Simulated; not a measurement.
# K2GaF6, a composed functional: a self-consistent calculation at fixed positions

Program: an electronic-structure code (development build), plane waves with its own PAW datasets. The cell is a known structure type with other elements put in, then strained and with its atoms displaced. It was generated, and needn't be a real material.

## Input

Lengths are in Å, energies in eV and positions fractional. Keys for the starting density, mixing and convergence are left out.

```yaml
crystal:
  lattice:
    - [0.013938, 4.004507, 4.004351]
    - [4.048721, -0.029709, 4.047999]
    - [4.012106, 4.011539, 0.006906]
  atoms:
    - { symbol: K, position: [0.25184, 0.227023, 0.256108] }
    - { symbol: K, position: [0.769353, 0.736393, 0.754029] }
    - { symbol: Ga, position: [0.024017, 0.992741, 0.000555] }
    - { symbol: F, position: [0.764812, 0.210775, 0.223877] }
    - { symbol: F, position: [0.203713, 0.781992, 0.218299] }
    - { symbol: F, position: [0.213982, 0.794115, 0.792234] }
    - { symbol: F, position: [0.779246, 0.215333, 0.783254] }
    - { symbol: F, position: [0.222928, 0.177541, 0.79997] }
    - { symbol: F, position: [0.783281, 0.782219, 0.215703] }
kpoints:
  mp_grid: { grid: [4, 4, 4], shift: [0.0, 0.0, 0.0] }
magnetization:
  spin_polarized: false
scf:
  occupations: { method: tetrahedron }
  lower_state_search: "off"
hamiltonian:
  pseudopotentials: { kind: paw }
  xc: { exchange: { rpbe: 0.11, slater: 0.89 }, correlation: lyp }
basis:
  ecutwfc: 420
```

## Result

- Free energy: -11385.9912 eV per cell, -1265.1101 eV per atom (its zero depends on the PAW datasets)
- Valence electrons: 73
- k-points at the start of the run: 36
- Spin: not polarised

Electrons near each atom are the smooth valence density's integral over a sphere (radii in Å: K 1.40, Ga 1.40, F 0.96). The spheres may overlap, only waves up to 11 Å⁻¹ are summed, and the values aren't ionic charges.

| Atom | Electrons |
|---|---|
| K 1 | 7.81 |
| K 2 | 7.79 |
| Ga 3 | 17.16 |
| F 4 | 6.67 |
| F 5 | 6.83 |
| F 6 | 6.79 |
| F 7 | 6.63 |
| F 8 | 6.88 |
| F 9 | 6.65 |

Long-wave Fourier components of the smooth valence density, as its integral over the cell times exp(-iG·r), in electrons:

| h k l | d, Å | Re | Im |
|---|---|---|---|
| 0 1 0 | 4.688 | 21.1 | 1.03 |
| 1 1 1 | 4.642 | 19.6 | -0.81 |
| 0 0 1 | 4.631 | 19.1 | -0.36 |
| 1 0 0 | 4.620 | 18.6 | -1.39 |
| 0 1 1 | 4.023 | 11.3 | 1.10 |
| 1 0 1 | 4.023 | 11.0 | -1.52 |
| 1 1 0 | 4.022 | 11.6 | -1.42 |
| 1 2 1 | 2.862 | 11.2 | -0.10 |
| 0 1 -1 | 2.857 | 10.4 | 0.53 |
| 1 -1 0 | 2.853 | 9.17 | -6.22 |
| 1 1 2 | 2.837 | 10.0 | -1.08 |
| 2 1 1 | 2.832 | 9.34 | -3.44 |
| 1 0 -1 | 2.827 | 9.38 | -2.44 |
| 1 2 0 | 2.441 | 5.18 | -1.97 |

This state isn't known to be the ground state.
